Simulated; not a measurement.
# O6Na4K2B2, a composed functional: a self-consistent calculation at fixed positions

Program: an electronic-structure code (development build), plane waves with its own PAW datasets. The cell is a known structure type with other elements put in, at an estimated volume, with no exact symmetry. It was generated, and needn't be a real material.

## Input

Lengths are in Å, energies in eV and positions fractional. Keys for the starting density, mixing and convergence are left out.

```yaml
crystal:
  lattice:
    - [6.07313807, -0.06631844, -0.02018216]
    - [-0.06151933, 5.64478924, 0.0443802]
    - [-0.01860879, 0.04411155, 5.68532047]
  atoms:
    - { symbol: O, position: [0.250698, 0.748847, 0.039182] }
    - { symbol: O, position: [0.74897, 0.249388, 0.96098] }
    - { symbol: Na, position: [0.475961, 0.749832, 0.366231] }
    - { symbol: Na, position: [0.023928, 0.755148, 0.371142] }
    - { symbol: Na, position: [0.975832, 0.254427, 0.629473] }
    - { symbol: Na, position: [0.519658, 0.251599, 0.63336] }
    - { symbol: O, position: [0.252194, 0.962219, 0.654832] }
    - { symbol: O, position: [0.251562, 0.539013, 0.655823] }
    - { symbol: O, position: [0.752527, 0.03147, 0.346625] }
    - { symbol: O, position: [0.746704, 0.466207, 0.347454] }
    - { symbol: K, position: [0.746023, 0.749487, 0.918608] }
    - { symbol: K, position: [0.25223, 0.257506, 0.076641] }
    - { symbol: B, position: [0.250887, 0.753367, 0.797313] }
    - { symbol: B, position: [0.751792, 0.249794, 0.205443] }
kpoints:
  mp_grid: { grid: [3, 3, 3], shift: [0.0, 0.0, 0.0] }
magnetization:
  spin_polarized: false
scf:
  occupations: { method: fermi_dirac }
  lower_state_search: "off"
hamiltonian:
  pseudopotentials: { kind: paw }
  xc: { exchange: { b88: 0.79, rpw86: 0.21 }, correlation: pbesol }
basis:
  ecutwfc: 420
```

## Result

- Free energy: -12816.5988 eV per cell, -915.4713 eV per atom (its zero depends on the PAW datasets)
- Energy extrapolated to zero smearing: -12816.5988 eV per cell
- Valence electrons: 96
- k-points at the start of the run: 14
- Spin: not polarised

Electrons near each atom are the smooth valence density's integral over a sphere (radii in Å: O 0.95, Na 1.40, K 1.40, B 1.15). The spheres may overlap, only waves up to 11 Å⁻¹ are summed, and the values aren't ionic charges.

| Atom | Electrons |
|---|---|
| O 1 | 5.84 |
| O 2 | 5.82 |
| Na 3 | 8.47 |
| Na 4 | 8.47 |
| Na 5 | 8.45 |
| Na 6 | 8.46 |
| O 7 | 5.81 |
| O 8 | 5.78 |
| O 9 | 5.78 |
| O 10 | 5.77 |
| K 11 | 7.85 |
| K 12 | 7.85 |
| B 13 | 4.90 |
| B 14 | 4.65 |

Long-wave Fourier components of the smooth valence density, as its integral over the cell times exp(-iG·r), in electrons:

| h k l | d, Å | Re | Im |
|---|---|---|---|
| 1 0 0 | 6.072 | -0.54 | -0.21 |
| 0 0 1 | 5.685 | -9.50 | 0.29 |
| 0 1 0 | 5.643 | -0.37 | 0.42 |
| 1 -1 0 | 4.179 | -10.3 | 0.33 |
| 1 0 -1 | 4.163 | -9.79 | 0.02 |
| 1 0 1 | 4.137 | 8.83 | -0.27 |
| 1 1 0 | 4.090 | 10.8 | 0.16 |
| 0 1 1 | 4.036 | 11.2 | -0.49 |
| 0 1 -1 | 3.974 | -11.8 | 0.00 |
| 1 -1 -1 | 3.393 | 4.20 | 0.87 |
| 1 -1 1 | 3.342 | 4.85 | 0.00 |
| 1 1 1 | 3.331 | -4.80 | -0.15 |
| 1 1 -1 | 3.309 | -4.81 | 0.66 |
| 2 0 0 | 3.036 | -14.8 | 0.46 |

This state isn't known to be the ground state.
